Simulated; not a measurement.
# Pt2O4, r2SCAN: a self-consistent calculation at fixed positions

Program: an electronic-structure code (development build), plane waves with its own PAW datasets. The cell matches entry 1530633 of the Crystallography Open Database, at 1.006 times its volume per atom.

## Input

Lengths are in Å, energies in eV and positions fractional. Keys for the starting density, mixing and convergence are left out.

```yaml
crystal:
  lattice:
    - [4.49218565, 0.0, 0.0]
    - [0.0, 4.54688654, 0.0]
    - [0.0, 0.0, 3.14179491]
  atoms:
    - { symbol: Pt, position: [0.0, 0.0, 0.0] }
    - { symbol: Pt, position: [0.5, 0.5, 0.5] }
    - { symbol: O, position: [0.267, 0.35, 0.0] }
    - { symbol: O, position: [0.733, 0.65, 0.0] }
    - { symbol: O, position: [0.767, 0.15, 0.5] }
    - { symbol: O, position: [0.233, 0.85, 0.5] }
kpoints:
  mp_grid: { grid: [4, 4, 6], shift: [0.0, 0.0, 0.5] }
magnetization:
  spin_polarized: false
scf:
  occupations: { method: fermi_dirac }
  lower_state_search: "off"
hamiltonian:
  pseudopotentials: { kind: paw }
  xc: r2scan
basis:
  ecutwfc: 500
```

## Result

- Free energy: -27341.2444 eV per cell, -4556.8741 eV per atom (its zero depends on the PAW datasets)
- Energy extrapolated to zero smearing: -27341.2409 eV per cell
- Valence electrons: 60
- k-points at the start of the run: 27
- Spin: not polarised

Electrons near each atom are the smooth valence density's integral over a sphere (radii in Å: Pt 1.40, O 0.95). The spheres may overlap, only waves up to 11 Å⁻¹ are summed, and the values aren't ionic charges.

| Atom | Electrons |
|---|---|
| Pt 1 | 17.48 |
| Pt 2 | 17.48 |
| O 3 | 5.75 |
| O 4 | 5.75 |
| O 5 | 5.75 |
| O 6 | 5.75 |

Long-wave Fourier components of the smooth valence density, as its integral over the cell times exp(-iG·r), in electrons:

| h k l | d, Å | Re | Im |
|---|---|---|---|
| 1 1 0 | 3.196 | 23.4 | 0.00 |
| 1 -1 0 | 3.196 | 23.4 | 0.00 |
| 0 1 1 | 2.585 | 9.00 | 0.00 |
| 0 1 -1 | 2.585 | 9.00 | 0.00 |
| 1 0 1 | 2.575 | 16.7 | 0.00 |
| 1 0 -1 | 2.575 | 16.7 | 0.00 |
| 0 2 0 | 2.273 | 11.5 | 0.00 |
| 2 0 0 | 2.246 | 1.95 | 0.00 |
| 1 1 1 | 2.240 | -11.1 | 0.00 |
| 1 1 -1 | 2.240 | -11.1 | 0.00 |
| 1 -1 1 | 2.240 | 11.1 | 0.00 |
| 1 -1 -1 | 2.240 | 11.1 | 0.00 |
| 1 2 0 | 2.029 | 11.5 | 0.00 |
| 1 -2 0 | 2.029 | -11.5 | 0.00 |

This state isn't known to be the ground state.
